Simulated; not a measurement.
# PdRb2Br6F, PBE: a self-consistent calculation at fixed positions

Program: an electronic-structure code (development build), plane waves with its own PAW datasets. The cell is a crystal's, with a point defect. It was generated, and needn't be a real material.

## Input

Lengths are in Å, energies in eV and positions fractional. Keys for the starting density, mixing and convergence are left out.

```yaml
crystal:
  lattice:
    - [0.021607, 5.080971, 5.069381]
    - [5.059639, 0.013766, 5.077222]
    - [5.038571, 5.067744, 0.034834]
  atoms:
    - { symbol: Pd, position: [0.002397, 0.987149, 0.01815] }
    - { symbol: Rb, position: [0.320457, 0.251216, 0.226263] }
    - { symbol: Rb, position: [0.771827, 0.775298, 0.732287] }
    - { symbol: Br, position: [0.743897, 0.25686, 0.243486] }
    - { symbol: Br, position: [0.231769, 0.721935, 0.285436] }
    - { symbol: Br, position: [0.273902, 0.770971, 0.707618] }
    - { symbol: Br, position: [0.754748, 0.273167, 0.761266] }
    - { symbol: Br, position: [0.303565, 0.259552, 0.71166] }
    - { symbol: Br, position: [0.713638, 0.751569, 0.245326] }
    - { symbol: F, position: [0.461819, 0.504055, 0.606025] }
kpoints:
  mp_grid: { grid: [3, 3, 3], shift: [0.0, 0.0, 0.5] }
magnetization:
  spin_polarized: false
scf:
  occupations: { method: fermi_dirac }
  lower_state_search: "off"
hamiltonian:
  pseudopotentials: { kind: paw }
  xc: pbe
total_charge: -1
basis:
  ecutwfc: 420
```

## Result

- Free energy: -31013.6974 eV per cell, -3101.3697 eV per atom (its zero depends on the PAW datasets)
- Energy extrapolated to zero smearing: -31013.6776 eV per cell
- Valence electrons: 86
- k-points at the start of the run: 14
- Spin: not polarised

Electrons near each atom are the smooth valence density's integral over a sphere (radii in Å: Pd 1.40, Rb 1.40, Br 1.40, F 0.96). The spheres may overlap, only waves up to 11 Å⁻¹ are summed, and the values aren't ionic charges.

| Atom | Electrons |
|---|---|
| Pd 1 | 17.20 |
| Rb 2 | 7.50 |
| Rb 3 | 7.48 |
| Br 4 | 6.17 |
| Br 5 | 6.15 |
| Br 6 | 6.22 |
| Br 7 | 6.11 |
| Br 8 | 6.07 |
| Br 9 | 6.10 |
| F 10 | 6.71 |

Long-wave Fourier components of the smooth valence density, as its integral over the cell times exp(-iG·r), in electrons:

| h k l | d, Å | Re | Im |
|---|---|---|---|
| 1 1 1 | 5.863 | 10.6 | 1.57 |
| 0 1 0 | 5.841 | 8.77 | 1.25 |
| 1 0 0 | 5.829 | 4.12 | -0.81 |
| 0 0 1 | 5.809 | 7.65 | 1.88 |
| 1 0 1 | 5.067 | 18.2 | 0.40 |
| 1 1 0 | 5.056 | 19.5 | 7.10 |
| 0 1 1 | 5.038 | 17.3 | -6.11 |
| 2 1 1 | 3.589 | 20.5 | -7.11 |
| 1 2 1 | 3.584 | 20.0 | -5.51 |
| 1 1 2 | 3.573 | 18.0 | -6.53 |
| 1 -1 0 | 3.573 | 20.3 | -2.39 |
| 0 1 -1 | 3.570 | 19.8 | 2.16 |
| 1 0 -1 | 3.554 | 18.7 | 5.90 |
| 2 1 2 | 3.060 | 3.57 | 2.65 |

This state isn't known to be the ground state.
